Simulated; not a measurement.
# Ni3S4Sb4, r2SCAN: a self-consistent calculation at fixed positions

Program: an electronic-structure code (development build), plane waves with its own PAW datasets. The cell is a crystal's, with a point defect. It was generated, and needn't be a real material.

## Input

Lengths are in Å, energies in eV and positions fractional. Keys for the starting density, mixing and convergence are left out.

```yaml
crystal:
  lattice:
    - [6.019389, -0.05665, -0.006807]
    - [-0.05665, 6.127207, -0.012434]
    - [-0.006807, -0.012434, 5.95516]
  atoms:
    - { symbol: Ni, position: [0.970243, 0.985891, 0.924197] }
    - { symbol: Ni, position: [0.545445, 0.017313, 0.48466] }
    - { symbol: Ni, position: [0.512513, 0.510432, 0.98392] }
    - { symbol: S, position: [0.411966, 0.405688, 0.419394] }
    - { symbol: S, position: [0.126475, 0.592016, 0.93802] }
    - { symbol: S, position: [0.933918, 0.159705, 0.587559] }
    - { symbol: S, position: [0.567226, 0.888685, 0.098308] }
    - { symbol: Sb, position: [0.624469, 0.658726, 0.593327] }
    - { symbol: Sb, position: [0.889535, 0.37052, 0.120489] }
    - { symbol: Sb, position: [0.175089, 0.857736, 0.384292] }
    - { symbol: Sb, position: [0.370088, 0.098377, 0.83903] }
kpoints:
  mp_grid: { grid: [3, 3, 3], shift: [0.5, 0.5, 0.5] }
magnetization:
  spin_polarized: false
scf:
  occupations: { method: cold, width: 0.0581 }
  lower_state_search: "off"
hamiltonian:
  pseudopotentials: { kind: paw }
  xc: r2scan
basis:
  ecutwfc: 500
```

## Result

- Free energy: -47155.1821 eV per cell, -4286.8347 eV per atom (its zero depends on the PAW datasets)
- Energy extrapolated to zero smearing: -47155.1824 eV per cell
- Valence electrons: 138
- k-points at the start of the run: 14
- Spin: not polarised

Electrons near each atom are the smooth valence density's integral over a sphere (radii in Å: Ni 1.38, S 1.32, Sb 1.40). The spheres may overlap, only waves up to 11 Å⁻¹ are summed, and the values aren't ionic charges.

| Atom | Electrons |
|---|---|
| Ni 1 | 17.53 |
| Ni 2 | 17.96 |
| Ni 3 | 17.60 |
| S 4 | 5.43 |
| S 5 | 5.48 |
| S 6 | 5.29 |
| S 7 | 5.45 |
| Sb 8 | 13.29 |
| Sb 9 | 13.18 |
| Sb 10 | 12.96 |
| Sb 11 | 13.21 |

Long-wave Fourier components of the smooth valence density, as its integral over the cell times exp(-iG·r), in electrons:

| h k l | d, Å | Re | Im |
|---|---|---|---|
| 0 1 0 | 6.126 | 17.4 | 3.65 |
| 1 0 0 | 6.019 | -19.0 | 3.51 |
| 0 0 1 | 5.955 | 10.7 | 7.61 |
| 1 -1 0 | 4.334 | 8.39 | -5.22 |
| 0 1 -1 | 4.279 | -18.4 | -19.5 |
| 0 1 1 | 4.261 | -16.5 | -2.14 |
| 1 1 0 | 4.254 | 13.2 | -14.3 |
| 1 0 -1 | 4.238 | 17.4 | 6.82 |
| 1 0 1 | 4.228 | 17.3 | -6.17 |
| 1 -1 1 | 3.506 | 22.6 | 20.9 |
| 1 -1 -1 | 3.502 | 20.1 | -22.0 |
| 1 1 -1 | 3.469 | 24.0 | 2.29 |
| 1 1 1 | 3.454 | 21.0 | -5.58 |
| 0 2 0 | 3.063 | 39.0 | -1.04 |

This state isn't known to be the ground state.
